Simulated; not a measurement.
# Sc2F6, a composed functional: a self-consistent calculation at fixed positions

Program: an electronic-structure code (development build), plane waves with its own PAW datasets. The cell is strained, with displaced atoms. It was generated, and needn't be a real material.

## Input

Lengths are in Å, energies in eV and positions fractional. Keys for the starting density, mixing and convergence are left out.

```yaml
crystal:
  lattice:
    - [2.508027, 4.336966, -0.020196]
    - [-2.547189, 4.359576, -0.004443]
    - [-0.00179, -2.912251, 4.759632]
  atoms:
    - { symbol: Sc, position: [0.044138, 0.968082, 0.994437] }
    - { symbol: Sc, position: [0.500687, 0.487165, 0.476181] }
    - { symbol: F, position: [0.882346, 0.248819, 0.757375] }
    - { symbol: F, position: [0.609651, 0.904802, 0.761546] }
    - { symbol: F, position: [0.278132, 0.591953, 0.766242] }
    - { symbol: F, position: [0.108657, 0.743335, 0.236241] }
    - { symbol: F, position: [0.418134, 0.102683, 0.258341] }
    - { symbol: F, position: [0.747362, 0.366294, 0.246578] }
kpoints:
  mp_grid: { grid: [4, 4, 4], shift: [0.0, 0.5, 0.5] }
magnetization:
  spin_polarized: false
scf:
  occupations: { method: methfessel_paxton, width: 0.1246 }
  lower_state_search: "off"
hamiltonian:
  pseudopotentials: { kind: paw }
  xc: { exchange: rpw86, correlation: lda }
basis:
  ecutwfc: 420
```

## Result

- Free energy: -9318.7298 eV per cell, -1164.8412 eV per atom (its zero depends on the PAW datasets)
- Energy extrapolated to zero smearing: -9318.7298 eV per cell
- Valence electrons: 64
- k-points at the start of the run: 32
- Spin: not polarised

Electrons near each atom are the smooth valence density's integral over a sphere (radii in Å: Sc 1.40, F 0.96). The spheres may overlap, only waves up to 11 Å⁻¹ are summed, and the values aren't ionic charges.

| Atom | Electrons |
|---|---|
| Sc 1 | 10.25 |
| Sc 2 | 10.27 |
| F 3 | 6.76 |
| F 4 | 6.74 |
| F 5 | 6.78 |
| F 6 | 6.78 |
| F 7 | 6.79 |
| F 8 | 6.78 |

Long-wave Fourier components of the smooth valence density, as its integral over the cell times exp(-iG·r), in electrons:

| h k l | d, Å | Re | Im |
|---|---|---|---|
| 0 0 1 | 4.751 | 1.88 | -0.88 |
| 0 1 0 | 4.196 | 0.43 | -0.59 |
| 1 1 -1 | 4.165 | -0.31 | 0.31 |
| 1 0 0 | 4.154 | -2.31 | -0.74 |
| 0 1 -1 | 3.732 | 16.5 | 2.14 |
| 1 0 -1 | 3.729 | 17.1 | -2.93 |
| 1 1 0 | 3.703 | 18.7 | 2.18 |
| 0 1 1 | 2.770 | 8.51 | 3.07 |
| 1 1 -2 | 2.764 | 7.63 | -3.00 |
| 1 0 1 | 2.746 | 9.40 | -1.20 |
| 1 -1 0 | 2.527 | -5.38 | -1.57 |
| 1 2 -1 | 2.524 | -3.07 | 0.32 |
| 2 1 -1 | 2.505 | -3.30 | -1.87 |
| 1 0 -2 | 2.394 | 1.32 | 0.17 |

This state isn't known to be the ground state.
